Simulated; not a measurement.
# IrSiMn, r2SCAN with spin-orbit coupling: a self-consistent calculation at fixed positions

Program: an electronic-structure code (development build), plane waves with its own PAW datasets. The cell is a known structure type with other elements put in, at an estimated volume. It was generated, and needn't be a real material.

## Input

Lengths are in Å, energies in eV and positions fractional. Keys for the starting density, mixing and convergence are left out.

```yaml
crystal:
  lattice:
    - [0.0, 2.735506, 2.735506]
    - [2.735506, 0.0, 2.735506]
    - [2.735506, 2.735506, 0.0]
  atoms:
    - { symbol: Ir, position: [0.5, 0.5, 0.5] }
    - { symbol: Si, position: [0.0, 0.0, 0.0] }
    - { symbol: Mn, position: [0.25, 0.25, 0.25] }
kpoints:
  mp_grid: { grid: [6, 6, 6], shift: [0.0, 0.0, 0.0] }
magnetization:
  noncollinear: true
  spin_orbit: true
scf:
  occupations: { method: methfessel_paxton, width: 0.2476 }
hamiltonian:
  pseudopotentials: { kind: paw_fr }
  xc: r2scan
basis:
  ecutwfc: 500
```

## Result

- Free energy: -16465.6418 eV per cell, -5488.5473 eV per atom (its zero depends on the PAW datasets)
- Energy extrapolated to zero smearing: -16465.6393 eV per cell
- Valence electrons: 36
- k-points at the start of the run: 16
- Spin: spinor wavefunctions, with every site's spin moment under 0.01 μB

Electrons near each atom are the smooth valence density's integral over a sphere (radii in Å: Ir 1.40, Si 1.40, Mn 1.40). The spheres may overlap, only waves up to 11 Å⁻¹ are summed, and the values aren't ionic charges.

| Atom | Electrons |
|---|---|
| Ir 1 | 16.27 |
| Si 2 | 3.82 |
| Mn 3 | 15.77 |

Long-wave Fourier components of the smooth valence density, as the integral over the cell of the density times exp(-iG·r), in electrons:

| h k l | d, Å | Re | Im |
|---|---|---|---|
| 0 0 1 | 3.159 | -9.19 | -10.8 |
| 0 1 0 | 3.159 | -9.19 | -10.8 |
| 1 0 0 | 3.159 | -9.19 | -10.8 |
| 1 1 1 | 3.159 | -9.19 | 10.8 |
| 0 1 1 | 2.736 | -0.06 | 0.00 |
| 1 0 1 | 2.736 | -0.06 | 0.00 |
| 1 1 0 | 2.736 | -0.06 | 0.00 |
| 0 1 -1 | 1.934 | 12.4 | 0.00 |
| 1 0 -1 | 1.934 | 12.4 | 0.00 |
| 1 1 2 | 1.934 | 12.4 | 0.00 |
| 1 -1 0 | 1.934 | 12.4 | 0.00 |
| 1 2 1 | 1.934 | 12.4 | 0.00 |
| 2 1 1 | 1.934 | 12.4 | 0.00 |
| 0 1 2 | 1.650 | -3.93 | 5.81 |

A later search on this cell and these settings reached a lower state, so the state above isn't the ground state.
